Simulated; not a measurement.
# ScGaNi2, PBE with spin-orbit coupling: a self-consistent calculation at fixed positions

Program: an electronic-structure code (development build), plane waves with its own PAW datasets. The cell is strained, with displaced atoms. It was generated, and needn't be a real material.

## Input

Lengths are in Å, energies in eV and positions fractional. Keys for the starting density, mixing and convergence are left out.

```yaml
crystal:
  lattice:
    - [0.009095, 2.943895, 2.96843]
    - [2.993086, 0.013816, 2.963709]
    - [3.011436, 2.957524, -0.004533]
  atoms:
    - { symbol: Sc, position: [0.510912, 0.496136, 0.512679] }
    - { symbol: Ga, position: [0.993388, 0.995191, 0.000256] }
    - { symbol: Ni, position: [0.239101, 0.249515, 0.253581], spin: 2, spin_axis: [0.71346, 0.70069, -0.00107] }
    - { symbol: Ni, position: [0.755295, 0.761233, 0.733009], spin: 2, spin_axis: [0.71346, 0.70069, -0.00107] }
kpoints:
  mp_grid: { grid: [5, 5, 5], shift: [0.5, 0.0, 0.0] }
magnetization:
  noncollinear: true
  spin_orbit: true
scf:
  occupations: { method: fermi_dirac }
hamiltonian:
  pseudopotentials: { kind: paw_fr }
  xc: pbe
basis:
  ecutwfc: 420
```

## Result

- Free energy: -17601.1841 eV per cell, -4400.2960 eV per atom (its zero depends on the PAW datasets)
- Energy extrapolated to zero smearing: -17601.1485 eV per cell
- Valence electrons: 60
- k-points at the start of the run: 125
- Spin: spinor wavefunctions, with every site's spin moment under 0.01 μB

Electrons near each atom are the smooth valence density's integral over a sphere (radii in Å: Sc 1.40, Ga 1.40, Ni 1.38). The spheres may overlap, only waves up to 11 Å⁻¹ are summed, and the values aren't ionic charges.

| Atom | Electrons |
|---|---|
| Sc 1 | 10.06 |
| Ga 2 | 12.53 |
| Ni 3 | 17.92 |
| Ni 4 | 17.91 |

Long-wave Fourier components of the smooth valence density, as the integral over the cell of the density times exp(-iG·r), in electrons:

| h k l | d, Å | Re | Im |
|---|---|---|---|
| 0 0 1 | 3.443 | 0.81 | 0.47 |
| 1 1 1 | 3.436 | 2.02 | 1.55 |
| 1 0 0 | 3.422 | 4.15 | 0.92 |
| 0 1 0 | 3.415 | 3.73 | 0.09 |
| 0 1 1 | 2.998 | -11.8 | -0.32 |
| 1 1 0 | 2.968 | -11.7 | 0.81 |
| 1 0 1 | 2.944 | -11.8 | -2.19 |
| 1 0 -1 | 2.112 | 33.3 | -0.17 |
| 1 1 2 | 2.110 | 33.2 | 1.10 |
| 1 2 1 | 2.106 | 33.2 | 0.12 |
| 1 -1 0 | 2.091 | 33.1 | 0.80 |
| 2 1 1 | 2.090 | 32.9 | 0.92 |
| 0 1 -1 | 2.090 | 32.9 | -0.97 |
| 0 1 2 | 1.809 | 4.65 | 0.73 |

This state isn't known to be the ground state.
